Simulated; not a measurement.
# V4Ru4Si4, RPBE: a self-consistent calculation at fixed positions

Program: an electronic-structure code (development build), plane waves with its own PAW datasets. The cell is a known structure type with other elements put in, then strained and with its atoms displaced. It was generated, and needn't be a real material.

## Input

Lengths are in Å, energies in eV and positions fractional. Keys for the starting density, mixing and convergence are left out.

```yaml
crystal:
  lattice:
    - [6.074071, 0.076634, -0.081145]
    - [0.046292, 3.659978, -0.028746]
    - [-0.093444, -0.0548, 7.01648]
  atoms:
    - { symbol: V, position: [0.031294, 0.271923, 0.807336] }
    - { symbol: V, position: [0.530231, 0.807329, 0.319298] }
    - { symbol: V, position: [0.494214, 0.24027, 0.671674] }
    - { symbol: V, position: [0.976081, 0.823574, 0.168746] }
    - { symbol: Ru, position: [0.112573, 0.228299, 0.415268] }
    - { symbol: Ru, position: [0.406011, 0.713739, 0.952392] }
    - { symbol: Ru, position: [0.656857, 0.27582, 0.078069] }
    - { symbol: Ru, position: [0.856757, 0.819994, 0.559554] }
    - { symbol: Si, position: [0.208707, 0.219712, 0.125248] }
    - { symbol: Si, position: [0.225657, 0.849497, 0.608053] }
    - { symbol: Si, position: [0.758482, 0.205279, 0.38769] }
    - { symbol: Si, position: [0.769313, 0.758531, 0.850185] }
kpoints:
  mp_grid: { grid: [3, 5, 3], shift: [0.0, 0.5, 0.0] }
magnetization:
  spin_polarized: false
scf:
  occupations: { method: fermi_dirac }
  lower_state_search: "off"
hamiltonian:
  pseudopotentials: { kind: paw }
  xc: rpbe
basis:
  ecutwfc: 420
```

## Result

- Free energy: -37763.2110 eV per cell, -3146.9342 eV per atom (its zero depends on the PAW datasets)
- Energy extrapolated to zero smearing: -37763.0191 eV per cell
- Valence electrons: 132
- k-points at the start of the run: 23
- Spin: not polarised

Electrons near each atom are the smooth valence density's integral over a sphere (radii in Å: V 1.40, Ru 1.40, Si 1.40). The spheres may overlap, only waves up to 11 Å⁻¹ are summed, and the values aren't ionic charges.

| Atom | Electrons |
|---|---|
| V 1 | 12.47 |
| V 2 | 12.61 |
| V 3 | 12.35 |
| V 4 | 12.78 |
| Ru 5 | 16.24 |
| Ru 6 | 15.58 |
| Ru 7 | 15.69 |
| Ru 8 | 16.32 |
| Si 9 | 4.47 |
| Si 10 | 4.70 |
| Si 11 | 5.73 |
| Si 12 | 4.41 |

Long-wave Fourier components of the smooth valence density, as its integral over the cell times exp(-iG·r), in electrons:

| h k l | d, Å | Re | Im |
|---|---|---|---|
| 0 0 1 | 7.014 | -0.80 | -3.93 |
| 1 0 0 | 6.071 | 1.63 | 7.11 |
| 1 0 -1 | 4.651 | -18.1 | 0.78 |
| 1 0 1 | 4.532 | -9.47 | -1.63 |
| 0 1 0 | 3.659 | 11.1 | -2.89 |
| 0 0 2 | 3.507 | 5.76 | -3.25 |
| 0 1 -1 | 3.264 | -20.2 | 8.14 |
| 0 1 1 | 3.224 | 0.34 | -3.59 |
| 1 1 0 | 3.169 | 1.08 | -1.59 |
| 1 -1 0 | 3.100 | 10.7 | 7.92 |
| 1 0 -2 | 3.072 | -19.1 | 0.88 |
| 2 0 0 | 3.035 | 26.8 | -3.94 |
| 1 0 2 | 3.003 | 14.6 | 2.89 |
| 1 1 -1 | 2.917 | 25.1 | -0.87 |

This state isn't known to be the ground state.
